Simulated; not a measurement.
# Mn2P2Rb2, PBE: a self-consistent calculation at fixed positions

Program: an electronic-structure code (development build), plane waves with its own PAW datasets. The cell is strained, with displaced atoms. It was generated, and needn't be a real material.

## Input

Lengths are in Å, energies in eV and positions fractional. Keys for the starting density, mixing and convergence are left out.

```yaml
crystal:
  lattice:
    - [4.14863, -0.023991, -0.006536]
    - [-0.023991, 4.178568, -0.007321]
    - [-0.012189, -0.013652, 7.81983]
  atoms:
    - { symbol: Mn, position: [0.030476, 0.983335, 0.993035] }
    - { symbol: Mn, position: [0.526034, 0.492398, 0.967658] }
    - { symbol: P, position: [0.015815, 0.508048, 0.145285] }
    - { symbol: P, position: [0.490665, 0.996786, 0.822257] }
    - { symbol: Rb, position: [0.968002, 0.506727, 0.640369] }
    - { symbol: Rb, position: [0.487904, 0.992643, 0.343635] }
kpoints:
  mp_grid: { grid: [4, 4, 3], shift: [0.5, 0.0, 0.5] }
magnetization:
  spin_polarized: false
scf:
  occupations: { method: fermi_dirac }
  lower_state_search: "off"
hamiltonian:
  pseudopotentials: { kind: paw }
  xc: pbe
basis:
  ecutwfc: 420
```

## Result

- Free energy: -15844.2681 eV per cell, -2640.7113 eV per atom (its zero depends on the PAW datasets)
- Energy extrapolated to zero smearing: -15844.1232 eV per cell
- Valence electrons: 58
- k-points at the start of the run: 24
- Spin: not polarised

Electrons near each atom are the smooth valence density's integral over a sphere (radii in Å: Mn 1.40, P 1.39, Rb 1.40). The spheres may overlap, only waves up to 11 Å⁻¹ are summed, and the values aren't ionic charges.

| Atom | Electrons |
|---|---|
| Mn 1 | 14.55 |
| Mn 2 | 14.52 |
| P 3 | 4.62 |
| P 4 | 4.68 |
| Rb 5 | 7.53 |
| Rb 6 | 7.51 |

Long-wave Fourier components of the smooth valence density, as the integral over the cell of the density times exp(-iG·r), in electrons:

| h k l | d, Å | Re | Im |
|---|---|---|---|
| 0 0 1 | 7.820 | 23.4 | 3.49 |
| 0 1 0 | 4.178 | -0.05 | 1.44 |
| 1 0 0 | 4.148 | -0.17 | -0.11 |
| 0 0 2 | 3.910 | 17.0 | 4.88 |
| 0 1 -1 | 3.691 | 0.01 | 6.24 |
| 0 1 1 | 3.680 | 0.30 | -5.22 |
| 1 0 -1 | 3.670 | 1.73 | -3.01 |
| 1 0 1 | 3.660 | -1.23 | 0.96 |
| 1 -1 0 | 2.961 | 8.31 | -6.31 |
| 1 1 0 | 2.927 | 8.93 | -3.08 |
| 0 1 -2 | 2.860 | -0.74 | -6.56 |
| 0 1 2 | 2.850 | -0.43 | 7.47 |
| 1 0 -2 | 2.850 | 1.56 | 12.7 |
| 1 0 2 | 2.841 | 2.51 | -13.3 |

This state isn't known to be the ground state. Spin polarisation was switched off, and a magnetic state may lie much lower.
